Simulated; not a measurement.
# K4C4, PBE: a self-consistent calculation at fixed positions

Program: an electronic-structure code (development build), plane waves with its own PAW datasets. The cell is a crystal's, with a point defect. It was generated, and needn't be a real material.

## Input

Lengths are in Å, energies in eV and positions fractional. Keys for the starting density, mixing and convergence are left out.

```yaml
crystal:
  lattice:
    - [3.697213, 6.915804, 0.021273]
    - [3.895984, -2.420171, -0.124291]
    - [1.396, 2.18651, -7.660948]
  atoms:
    - { symbol: K, position: [0.002895, 0.006119, 0.000108] }
    - { symbol: K, position: [0.496285, 0.498635, 0.997797] }
    - { symbol: K, position: [0.993657, 0.505578, 0.504461] }
    - { symbol: C, position: [0.503275, 0.017352, 0.499993] }
    - { symbol: C, position: [0.248446, 0.516422, 0.744326] }
    - { symbol: C, position: [0.749647, 0.9779, 0.736525] }
    - { symbol: C, position: [0.254908, 0.001911, 0.248722] }
    - { symbol: K, position: [0.751097, 0.502107, 0.252791] }
kpoints:
  mp_grid: { grid: [3, 4, 3], shift: [0.0, 0.5, 0.5] }
magnetization:
  spin_polarized: false
scf:
  occupations: { method: fermi_dirac }
  lower_state_search: "off"
hamiltonian:
  pseudopotentials: { kind: paw }
  xc: pbe
basis:
  ecutwfc: 420
```

## Result

- Free energy: -7130.5407 eV per cell, -891.3176 eV per atom (its zero depends on the PAW datasets)
- Energy extrapolated to zero smearing: -7130.3063 eV per cell
- Valence electrons: 52
- k-points at the start of the run: 18
- Spin: not polarised

Electrons near each atom are the smooth valence density's integral over a sphere (radii in Å: K 1.40, C 1.06). The spheres may overlap, only waves up to 11 Å⁻¹ are summed, and the values aren't ionic charges.

| Atom | Electrons |
|---|---|
| K 1 | 7.82 |
| K 2 | 7.81 |
| K 3 | 7.81 |
| C 4 | 2.91 |
| C 5 | 2.96 |
| C 6 | 3.01 |
| C 7 | 3.02 |
| K 8 | 7.81 |

Long-wave Fourier components of the smooth valence density, as its integral over the cell times exp(-iG·r), in electrons:

| h k l | d, Å | Re | Im |
|---|---|---|---|
| 0 0 1 | 7.660 | 3.50 | -3.69 |
| 1 0 0 | 7.414 | 4.00 | 4.01 |
| 1 0 1 | 6.459 | -0.26 | -0.85 |
| 1 0 -1 | 4.637 | -6.79 | -1.13 |
| 0 1 0 | 4.572 | -6.83 | 0.40 |
| 1 -1 0 | 4.035 | 3.39 | -3.75 |
| 0 1 1 | 4.021 | 2.64 | 2.65 |
| 1 0 2 | 3.958 | 3.25 | -3.61 |
| 2 0 1 | 3.855 | 3.93 | 3.08 |
| 0 1 -1 | 3.837 | 3.88 | -3.05 |
| 0 0 2 | 3.830 | 6.44 | -0.64 |
| 1 -1 1 | 3.774 | 6.38 | 0.66 |
| 1 1 0 | 3.762 | 2.85 | -2.91 |
| 2 0 0 | 3.707 | 6.32 | 0.57 |

This state isn't known to be the ground state.
